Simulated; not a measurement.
# NaIO3, revPBE: a self-consistent calculation at fixed positions

Program: an electronic-structure code (development build), plane waves with its own PAW datasets. The cell matches entry 1010597 of the Crystallography Open Database, at 1.048 times its volume per atom.

## Input

Lengths are in Å, energies in eV and positions fractional. Keys for the starting density, mixing and convergence are left out.

```yaml
crystal:
  lattice:
    - [2.92031562, 3.23520182, 0.0]
    - [2.92031562, -3.23520182, 0.0]
    - [0.0, 0.0, -4.11383592]
  atoms:
    - { symbol: Na, position: [0.0, 0.0, 0.0] }
    - { symbol: I, position: [0.5, 0.5, 0.5] }
    - { symbol: O, position: [0.0, 0.0, 0.5] }
    - { symbol: O, position: [0.5, 0.0, 0.0] }
    - { symbol: O, position: [0.0, 0.5, 0.0] }
kpoints:
  mp_grid: { grid: [4, 4, 5], shift: [0.0, 0.0, 0.0] }
magnetization:
  spin_polarized: false
scf:
  occupations: { method: cold, width: 0.0103 }
  lower_state_search: "off"
hamiltonian:
  pseudopotentials: { kind: paw }
  xc: revpbe
basis:
  ecutwfc: 420
```

## Result

- Free energy: -10702.1679 eV per cell, -2140.4336 eV per atom (its zero depends on the PAW datasets)
- Energy extrapolated to zero smearing: -10702.1678 eV per cell
- Valence electrons: 44
- k-points at the start of the run: 21
- Spin: not polarised

Electrons near each atom are the smooth valence density's integral over a sphere (radii in Å: Na 1.40, I 1.40, O 0.95). The spheres may overlap, only waves up to 11 Å⁻¹ are summed, and the values aren't ionic charges.

| Atom | Electrons |
|---|---|
| Na 1 | 9.05 |
| I 2 | 14.52 |
| O 3 | 5.31 |
| O 4 | 5.28 |
| O 5 | 5.28 |

Long-wave Fourier components of the smooth valence density, as the integral over the cell of the density times exp(-iG·r), in electrons:

| h k l | d, Å | Re | Im |
|---|---|---|---|
| 0 1 0 | 4.335 | 0.25 | 0.00 |
| 1 0 0 | 4.335 | 0.25 | 0.00 |
| 0 0 1 | 4.114 | 0.35 | 0.00 |
| 1 -1 0 | 3.235 | 12.9 | 0.00 |
| 0 1 1 | 2.984 | 12.2 | 0.00 |
| 0 1 -1 | 2.984 | 12.2 | 0.00 |
| 1 0 1 | 2.984 | 12.2 | 0.00 |
| 1 0 -1 | 2.984 | 12.2 | 0.00 |
| 1 1 0 | 2.920 | 12.1 | 0.00 |
| 1 -1 1 | 2.543 | -13.8 | 0.00 |
| 1 -1 -1 | 2.543 | -13.8 | 0.00 |
| 1 1 1 | 2.381 | -12.8 | 0.00 |
| 1 1 -1 | 2.381 | -12.8 | 0.00 |
| 0 2 0 | 2.168 | 22.5 | 0.00 |

This state isn't known to be the ground state.
